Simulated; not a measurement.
# Ag2S4Fe2, r2SCAN +U: a self-consistent calculation at fixed positions

Program: an electronic-structure code (development build), plane waves with its own PAW datasets. The cell matches entry 1509337 of the Crystallography Open Database, at 0.969 times its volume per atom.

## Input

Lengths are in Å, energies in eV and positions fractional. Keys for the starting density, mixing and convergence are left out.

```yaml
crystal:
  lattice:
    - [-2.80076543, 2.80076543, 5.09679928]
    - [2.80076543, -2.80076543, 5.09679928]
    - [2.80076543, 2.80076543, -5.09679928]
  atoms:
    - { symbol: Ag, position: [0.0, 0.0, 0.0] }
    - { symbol: Ag, position: [0.75, 0.25, 0.5] }
    - { symbol: S, position: [0.375, 0.415, 0.54] }
    - { symbol: S, position: [0.585, 0.125, 0.96] }
    - { symbol: S, position: [0.875, 0.835, 0.46] }
    - { symbol: S, position: [0.165, 0.625, 0.04] }
    - { symbol: Fe, position: [0.5, 0.5, 0.0], spin: 4.0 }
    - { symbol: Fe, position: [0.25, 0.75, 0.5], spin: 4.0 }
kpoints:
  mp_grid: { grid: [4, 4, 5], shift: [0.5, 0.5, 0.0] }
magnetization:
  spin_polarized: true
scf:
  occupations: { method: fermi_dirac }
hamiltonian:
  pseudopotentials: { kind: paw }
  xc: r2scan
  hubbard:
    projectors: atomic
    sites: [{ species: Fe, l: d, u: 5.72, j: 0.46 }]
basis:
  ecutwfc: 500
```

## Result

- Free energy: -27800.9448 eV per cell, -3475.1181 eV per atom (its zero depends on the PAW datasets)
- Energy extrapolated to zero smearing: -27800.9436 eV per cell
- Valence electrons: 94
- k-points at the start of the run: 40 (the crystal's symmetry wasn't imposed)
- Spin: collinear
- Total spin moment of the cell: about 0.0 μB

Electrons near each atom are the smooth valence density's integral over a sphere (radii in Å: Ag 1.40, S 1.32, Fe 1.40). The spheres may overlap, only waves up to 11 Å⁻¹ are summed, and the values aren't ionic charges. The spin moments are the program's own, from other spheres that don't overlap.

| Atom | Electrons | Spin moment, μB |
|---|---|---|
| Ag 1 | 18.12 | 0.00 |
| Ag 2 | 18.12 | 0.00 |
| S 3 | 5.56 | 0.00 |
| S 4 | 5.56 | 0.00 |
| S 5 | 5.56 | 0.00 |
| S 6 | 5.56 | 0.00 |
| Fe 7 | 15.65 | -3.57 |
| Fe 8 | 15.66 | 3.57 |

Long-wave Fourier components of the smooth valence density, as its integral over the cell times exp(-iG·r), in electrons:

| h k l | d, Å | Re | Im |
|---|---|---|---|
| 0 1 0 | 4.909 | 0.83 | -0.83 |
| 0 1 -1 | 4.909 | 0.83 | 0.83 |
| 1 0 0 | 4.909 | 0.83 | 0.83 |
| 1 0 -1 | 4.909 | 0.83 | -0.83 |
| 0 2 -1 | 3.127 | 49.0 | -10.9 |
| 1 1 0 | 3.127 | 49.0 | 10.9 |
| 1 1 -2 | 3.127 | 49.0 | 10.9 |
| 2 0 -1 | 3.127 | 49.0 | -10.9 |
| 1 2 -2 | 2.905 | 2.24 | -2.24 |
| 1 2 -1 | 2.905 | 2.24 | 2.24 |
| 2 1 -2 | 2.905 | 2.24 | 2.24 |
| 2 1 -1 | 2.905 | 2.24 | -2.24 |
| 1 -1 1 | 2.801 | 37.0 | 0.00 |
| 1 -1 -1 | 2.801 | 37.0 | 0.00 |

This state isn't known to be the ground state.
